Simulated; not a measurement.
# Nb2P2S2, r2SCAN: a self-consistent calculation at fixed positions

Program: an electronic-structure code (development build), plane waves with its own PAW datasets. The cell is strained, with displaced atoms. It was generated, and needn't be a real material.

## Input

Lengths are in Å, energies in eV and positions fractional. Keys for the starting density, mixing and convergence are left out.

```yaml
crystal:
  lattice:
    - [0.006256, -0.002946, 4.767851]
    - [3.464717, -0.002312, 0.004552]
    - [1.725237, 6.008124, -2.385354]
  atoms:
    - { symbol: Nb, position: [0.614621, 0.882067, 0.243367] }
    - { symbol: Nb, position: [0.376133, 0.134609, 0.748319] }
    - { symbol: P, position: [0.235205, 0.501574, 0.996097] }
    - { symbol: P, position: [0.773631, 0.499668, 0.000739] }
    - { symbol: S, position: [0.214639, 0.789124, 0.428401] }
    - { symbol: S, position: [0.786738, 0.200749, 0.575291] }
kpoints:
  mp_grid: { grid: [4, 5, 3], shift: [0.5, 0.5, 0.0] }
magnetization:
  spin_polarized: false
scf:
  occupations: { method: fermi_dirac }
hamiltonian:
  pseudopotentials: { kind: paw }
  xc: r2scan
basis:
  ecutwfc: 500
```

## Result

- Free energy: -12462.9829 eV per cell, -2077.1638 eV per atom (its zero depends on the PAW datasets)
- Energy extrapolated to zero smearing: -12462.9249 eV per cell
- Valence electrons: 48
- k-points at the start of the run: 30
- Spin: not polarised

Electrons near each atom are the smooth valence density's integral over a sphere (radii in Å: Nb 1.40, P 1.39, S 1.32). The spheres may overlap, only waves up to 11 Å⁻¹ are summed, and the values aren't ionic charges.

| Atom | Electrons |
|---|---|
| Nb 1 | 11.34 |
| Nb 2 | 11.36 |
| P 3 | 4.91 |
| P 4 | 4.85 |
| S 5 | 5.47 |
| S 6 | 5.46 |

Long-wave Fourier components of the smooth valence density, as the integral over the cell of the density times exp(-iG·r), in electrons:

| h k l | d, Å | Re | Im |
|---|---|---|---|
| 0 0 1 | 6.008 | -0.67 | 0.19 |
| 1 0 -1 | 4.434 | -10.4 | -0.05 |
| 1 0 0 | 4.430 | -11.1 | -0.42 |
| 0 1 0 | 3.330 | 7.89 | -0.49 |
| 0 1 1 | 3.328 | 7.67 | -0.30 |
| 1 0 -2 | 3.069 | 6.46 | -0.31 |
| 1 0 1 | 3.065 | 6.05 | 0.55 |
| 0 0 2 | 3.004 | -6.64 | -0.72 |
| 1 1 0 | 2.806 | -8.14 | 0.44 |
| 1 -1 -1 | 2.799 | -8.11 | -0.80 |
| 0 1 -1 | 2.622 | -13.0 | 0.54 |
| 0 1 2 | 2.619 | -12.4 | -0.06 |
| 1 1 -1 | 2.544 | -3.17 | -0.12 |
| 1 1 1 | 2.541 | -4.37 | -0.05 |

This state isn't known to be the ground state.
